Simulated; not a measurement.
# I2K2F2, r2SCAN: a self-consistent calculation at fixed positions

Program: an electronic-structure code (development build), plane waves with its own PAW datasets. The cell is a known structure type with other elements put in, at an estimated volume. It was generated, and needn't be a real material.

## Input

Lengths are in Å, energies in eV and positions fractional. Keys for the starting density, mixing and convergence are left out.

```yaml
crystal:
  lattice:
    - [4.25643, 0.0, 0.0]
    - [0.0, 4.25643, 0.0]
    - [0.0, 0.0, 9.767186]
  atoms:
    - { symbol: I, position: [0.25, 0.25, 0.649] }
    - { symbol: I, position: [0.75, 0.75, 0.351] }
    - { symbol: K, position: [0.25, 0.25, 0.206] }
    - { symbol: K, position: [0.75, 0.75, 0.794] }
    - { symbol: F, position: [0.75, 0.25, 0.0] }
    - { symbol: F, position: [0.25, 0.75, 0.0] }
kpoints:
  mp_grid: { grid: [4, 4, 2], shift: [0.0, 0.0, 0.0] }
magnetization:
  spin_polarized: false
scf:
  occupations: { method: fermi_dirac }
  lower_state_search: "off"
hamiltonian:
  pseudopotentials: { kind: paw }
  xc: r2scan
total_charge: -1
basis:
  ecutwfc: 500
```

## Result

- Free energy: -19760.2212 eV per cell, -3293.3702 eV per atom (its zero depends on the PAW datasets)
- Energy extrapolated to zero smearing: -19760.1014 eV per cell
- Valence electrons: 67
- k-points at the start of the run: 12
- Spin: not polarised

Electrons near each atom are the smooth valence density's integral over a sphere (radii in Å: I 1.40, K 1.40, F 0.96). The spheres may overlap, only waves up to 11 Å⁻¹ are summed, and the values aren't ionic charges.

| Atom | Electrons |
|---|---|
| I 1 | 15.17 |
| I 2 | 15.17 |
| K 3 | 7.86 |
| K 4 | 7.86 |
| F 5 | 6.60 |
| F 6 | 6.60 |

Long-wave Fourier components of the smooth valence density, as its integral over the cell times exp(-iG·r), in electrons:

| h k l | d, Å | Re | Im |
|---|---|---|---|
| 0 0 1 | 9.767 | -0.57 | 0.00 |
| 0 0 2 | 4.884 | -6.60 | 0.00 |
| 0 1 1 | 3.902 | 8.02 | 0.00 |
| 0 1 -1 | 3.902 | -8.02 | 0.00 |
| 1 0 1 | 3.902 | 8.02 | 0.00 |
| 1 0 -1 | 3.902 | -8.02 | 0.00 |
| 0 0 3 | 3.256 | 24.2 | 0.00 |
| 0 1 2 | 3.209 | -26.0 | 0.00 |
| 0 1 -2 | 3.209 | 26.0 | 0.00 |
| 1 0 2 | 3.209 | -26.0 | 0.00 |
| 1 0 -2 | 3.209 | 26.0 | 0.00 |
| 1 1 0 | 3.010 | -19.3 | 0.00 |
| 1 -1 0 | 3.010 | 19.3 | 0.00 |
| 1 1 1 | 2.876 | 19.7 | 0.00 |

This state isn't known to be the ground state.
